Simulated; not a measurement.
# CeS2Cs, PBE: a self-consistent calculation at fixed positions

Program: an electronic-structure code (development build), plane waves with its own PAW datasets. The cell is a known structure type with other elements put in, then strained and with its atoms displaced. It was generated, and needn't be a real material.

## Input

Lengths are in Å, energies in eV and positions fractional. Keys for the starting density, mixing and convergence are left out.

```yaml
crystal:
  lattice:
    - [2.105015, 3.66985, 0.015343]
    - [-2.13781, 3.688784, -0.004285]
    - [0.046118, -2.441434, 7.710008]
  atoms:
    - { symbol: Ce, position: [0.488389, 0.503966, 0.507679] }
    - { symbol: S, position: [0.303442, 0.260725, 0.697114] }
    - { symbol: S, position: [0.743218, 0.774233, 0.301331] }
    - { symbol: Cs, position: [0.884294, 0.035993, 0.001499] }
kpoints:
  mp_grid: { grid: [5, 5, 3], shift: [0.5, 0.5, 0.5] }
magnetization:
  spin_polarized: false
scf:
  occupations: { method: fermi_dirac }
  lower_state_search: "off"
hamiltonian:
  pseudopotentials: { kind: paw }
  xc: pbe
basis:
  ecutwfc: 420
```

## Result

- Free energy: -14056.8524 eV per cell, -3514.2131 eV per atom (its zero depends on the PAW datasets)
- Energy extrapolated to zero smearing: -14056.6979 eV per cell
- Valence electrons: 33
- k-points at the start of the run: 38
- Spin: not polarised

Electrons near each atom are the smooth valence density's integral over a sphere (radii in Å: Ce 1.40, S 1.32, Cs 1.40). The spheres may overlap, only waves up to 11 Å⁻¹ are summed, and the values aren't ionic charges.

| Atom | Electrons |
|---|---|
| Ce 1 | 9.34 |
| S 2 | 5.45 |
| S 3 | 5.34 |
| Cs 4 | 6.74 |

Long-wave Fourier components of the smooth valence density, as its integral over the cell times exp(-iG·r), in electrons:

| h k l | d, Å | Re | Im |
|---|---|---|---|
| 0 0 1 | 7.713 | -6.19 | 0.37 |
| 0 0 2 | 3.857 | 4.86 | -0.77 |
| 0 1 0 | 3.640 | -1.64 | -0.82 |
| 1 1 -1 | 3.632 | 0.89 | 0.57 |
| 1 0 0 | 3.622 | -4.19 | 2.50 |
| 0 1 -1 | 3.522 | 3.14 | 0.06 |
| 1 1 0 | 3.509 | 2.70 | 3.94 |
| 1 0 -1 | 3.481 | 2.78 | 4.23 |
| 1 0 1 | 3.107 | 13.0 | 1.41 |
| 0 1 1 | 3.102 | 13.3 | -1.67 |
| 1 1 -2 | 3.100 | 11.4 | 1.23 |
| 0 1 -2 | 2.894 | 1.26 | -1.24 |
| 1 1 1 | 2.884 | -1.03 | 1.04 |
| 1 0 -2 | 2.858 | 1.42 | 0.52 |

This state isn't known to be the ground state.
